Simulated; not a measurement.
# Co3N, HSE06: a self-consistent calculation at fixed positions

Program: an electronic-structure code (development build), plane waves with its own PAW datasets. The cell is a known structure type with other elements put in, at an estimated volume. It was generated, and needn't be a real material.

## Input

Lengths are in Å, energies in eV and positions fractional. Keys for the starting density, mixing and convergence are left out.

```yaml
crystal:
  lattice:
    - [3.628981, 0.0, 0.0]
    - [0.0, 3.628981, 0.0]
    - [0.0, 0.0, 3.628981]
  atoms:
    - { symbol: Co, position: [0.5, 0.0, 0.0], spin: 3.0 }
    - { symbol: Co, position: [0.0, 0.5, 0.0], spin: -3.0 }
    - { symbol: Co, position: [0.0, 0.0, 0.5], spin: 3.0 }
    - { symbol: "N", position: [0.0, 0.0, 0.0] }
kpoints:
  mp_grid: { grid: [5, 5, 5], shift: [0, 0, 0] }
magnetization:
  spin_polarized: true
scf:
  occupations: { method: methfessel_paxton, width: 0.1901 }
hamiltonian:
  pseudopotentials: { kind: paw }
  xc: hse06
basis:
  ecutwfc: 420
```

## Result

- Free energy: -15755.6589 eV per cell, -3938.9147 eV per atom (its zero depends on the PAW datasets)
- Energy extrapolated to zero smearing: -15755.6591 eV per cell
- Valence electrons: 56
- k-points at the start of the run: 18
- Spin: collinear
- Total spin moment of the cell: about 6.0 μB

Electrons near each atom are the smooth valence density's integral over a sphere (radii in Å: Co 1.39, N 1.02). The spheres may overlap, only waves up to 11 Å⁻¹ are summed, and the values aren't ionic charges. The spin moments are the program's own, from other spheres that don't overlap.

| Atom | Electrons | Spin moment, μB |
|---|---|---|
| Co 1 | 17.48 | 1.92 |
| Co 2 | 17.48 | 1.92 |
| Co 3 | 17.48 | 1.92 |
| N 4 | 5.58 | 0.20 |

Long-wave Fourier components of the smooth valence density, as its integral over the cell times exp(-iG·r), in electrons:

| h k l | d, Å | Re | Im |
|---|---|---|---|
| 0 0 1 | 3.629 | 17.4 | 0.00 |
| 0 1 0 | 3.629 | 17.4 | 0.00 |
| 1 0 0 | 3.629 | 17.4 | 0.00 |
| 0 1 1 | 2.566 | -8.54 | 0.00 |
| 0 1 -1 | 2.566 | -8.54 | 0.00 |
| 1 0 1 | 2.566 | -8.54 | 0.00 |
| 1 0 -1 | 2.566 | -8.54 | 0.00 |
| 1 1 0 | 2.566 | -8.54 | 0.00 |
| 1 -1 0 | 2.566 | -8.54 | 0.00 |
| 1 1 1 | 2.095 | -27.6 | 0.00 |
| 1 1 -1 | 2.095 | -27.6 | 0.00 |
| 1 -1 1 | 2.095 | -27.6 | 0.00 |
| 1 -1 -1 | 2.095 | -27.6 | 0.00 |
| 0 0 2 | 1.815 | 28.1 | 0.00 |

This state isn't known to be the ground state. A hybrid can settle in a wrong state on a partly filled d or f shell, so these values are doubtful.
